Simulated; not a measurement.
# F6FeSnCo, PBE +U: a self-consistent calculation at fixed positions

Program: an electronic-structure code (development build), plane waves with its own PAW datasets. The cell is a crystal's, with a point defect. It was generated, and needn't be a real material.

## Input

Lengths are in Å, energies in eV and positions fractional. Keys for the starting density, mixing and convergence are left out.

```yaml
crystal:
  lattice:
    - [5.309633, -0.00558, -0.007158]
    - [-2.659649, 4.605233, 0.009851]
    - [-2.662794, 1.54338, 4.719532]
  atoms:
    - { symbol: F, position: [0.416738, 0.963315, 0.26884] }
    - { symbol: F, position: [0.017464, 0.199273, 0.24747] }
    - { symbol: F, position: [0.795574, 0.586731, 0.245568] }
    - { symbol: F, position: [0.571483, 0.000457, 0.756977] }
    - { symbol: F, position: [0.986319, 0.807297, 0.756107] }
    - { symbol: F, position: [0.19993, 0.431767, 0.750458] }
    - { symbol: Fe, position: [0.494758, 0.493533, 0.493407] }
    - { symbol: Sn, position: [0.009946, 0.015186, 0.010797] }
    - { symbol: Co, position: [0.853296, 0.217541, 0.422035] }
kpoints:
  mp_grid: { grid: [4, 4, 4], shift: [0.5, 0.0, 0.5] }
magnetization:
  spin_polarized: true
scf:
  occupations: { method: fermi_dirac, width: 0.1284 }
hamiltonian:
  pseudopotentials: { kind: paw }
  xc: pbe
  hubbard:
    projectors: all-electron-ortho-atomic
    sites:
      - { species: Co, l: d, u_eff: 1.67 }
      - { species: Fe, l: d, u_eff: 5.9 }
basis:
  ecutwfc: 420
```

## Result

- Free energy: -20475.0837 eV per cell, -2275.0093 eV per atom (its zero depends on the PAW datasets)
- Energy extrapolated to zero smearing: -20475.0171 eV per cell
- Valence electrons: 89
- k-points at the start of the run: 32
- Spin: collinear
- Total spin moment of the cell: about 5.6 μB

Electrons near each atom are the smooth valence density's integral over a sphere (radii in Å: F 0.96, Fe 1.40, Sn 1.40, Co 1.39). The spheres may overlap, only waves up to 11 Å⁻¹ are summed, and the values aren't ionic charges. The spin moments are the program's own, from other spheres that don't overlap.

| Atom | Electrons | Spin moment, μB |
|---|---|---|
| F 1 | 6.74 | 0.03 |
| F 2 | 6.91 | 0.05 |
| F 3 | 6.78 | 0.03 |
| F 4 | 6.68 | 0.01 |
| F 5 | 6.67 | 0.01 |
| F 6 | 6.70 | 0.03 |
| Fe 7 | 14.98 | 2.77 |
| Sn 8 | 12.66 | -0.01 |
| Co 9 | 17.61 | 1.99 |

Long-wave Fourier components of the smooth valence density, as its integral over the cell times exp(-iG·r), in electrons:

| h k l | d, Å | Re | Im |
|---|---|---|---|
| 0 0 1 | 4.714 | -16.0 | -7.92 |
| 1 -1 -1 | 4.382 | 6.17 | -11.8 |
| 0 1 0 | 4.373 | 5.23 | -13.5 |
| 1 0 0 | 4.369 | 10.6 | 9.82 |
| 0 1 1 | 3.862 | 8.51 | 10.4 |
| 1 0 -1 | 3.855 | 5.78 | -5.20 |
| 1 -1 0 | 3.851 | 9.34 | 11.7 |
| 1 -1 -2 | 2.809 | 24.6 | 12.6 |
| 1 0 1 | 2.801 | 21.4 | -11.5 |
| 0 1 -1 | 2.800 | 25.5 | 11.3 |
| 1 -2 -1 | 2.659 | 17.2 | -0.82 |
| 2 -1 -1 | 2.655 | 13.5 | -5.01 |
| 1 1 0 | 2.654 | 15.4 | -6.45 |
| 0 1 2 | 2.413 | 2.02 | -6.62 |

This state isn't known to be the ground state.
